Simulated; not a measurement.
# GdCd2Mg, PBE: a self-consistent calculation at fixed positions

Program: an electronic-structure code (development build), plane waves with its own PAW datasets. The cell is a known structure type with other elements put in, then strained and with its atoms displaced. It was generated, and needn't be a real material.

## Input

Lengths are in Å, energies in eV and positions fractional. Keys for the starting density, mixing and convergence are left out.

```yaml
crystal:
  lattice:
    - [0.035826, 3.868853, 3.642331]
    - [3.982894, -0.013064, 3.691221]
    - [3.918211, 3.853059, 0.05162]
  atoms:
    - { symbol: Gd, position: [0.011739, 0.00662, 0.988775] }
    - { symbol: Cd, position: [0.270823, 0.226162, 0.253917] }
    - { symbol: Cd, position: [0.746555, 0.757889, 0.742692] }
    - { symbol: Mg, position: [0.484723, 0.514305, 0.502872] }
kpoints:
  mp_grid: { grid: [4, 4, 4], shift: [0.5, 0.0, 0.0] }
magnetization:
  spin_polarized: false
scf:
  occupations: { method: gaussian, width: 0.0473 }
  lower_state_search: "off"
hamiltonian:
  pseudopotentials: { kind: paw }
  xc: pbe
basis:
  ecutwfc: 420
```

## Result

- Free energy: -27758.6087 eV per cell, -6939.6522 eV per atom (its zero depends on the PAW datasets)
- Energy extrapolated to zero smearing: -27758.6026 eV per cell
- Valence electrons: 68
- k-points at the start of the run: 32
- Spin: not polarised

Electrons near each atom are the smooth valence density's integral over a sphere (radii in Å: Gd 1.40, Cd 1.40, Mg 1.40). The spheres may overlap, only waves up to 11 Å⁻¹ are summed, and the values aren't ionic charges.

| Atom | Electrons |
|---|---|
| Gd 1 | 15.78 |
| Cd 2 | 18.71 |
| Cd 3 | 18.71 |
| Mg 4 | 8.74 |

Long-wave Fourier components of the smooth valence density, as its integral over the cell times exp(-iG·r), in electrons:

| h k l | d, Å | Re | Im |
|---|---|---|---|
| 0 1 0 | 4.445 | 8.63 | 0.34 |
| 1 1 1 | 4.426 | 5.71 | -0.51 |
| 1 0 0 | 4.368 | 2.78 | -1.65 |
| 0 0 1 | 4.345 | 4.06 | 1.09 |
| 0 1 1 | 3.932 | -10.6 | -2.38 |
| 1 0 1 | 3.867 | -10.5 | 1.93 |
| 1 1 0 | 3.640 | -10.5 | -1.22 |
| 1 -1 0 | 2.767 | 41.3 | -1.66 |
| 1 1 2 | 2.747 | 41.6 | 0.47 |
| 1 2 1 | 2.707 | 41.0 | -0.11 |
| 2 1 1 | 2.652 | 40.3 | -1.73 |
| 0 1 -1 | 2.650 | 40.2 | -0.57 |
| 1 0 -1 | 2.636 | 40.1 | -2.17 |
| 0 2 1 | 2.373 | -1.35 | 0.74 |

This state isn't known to be the ground state.
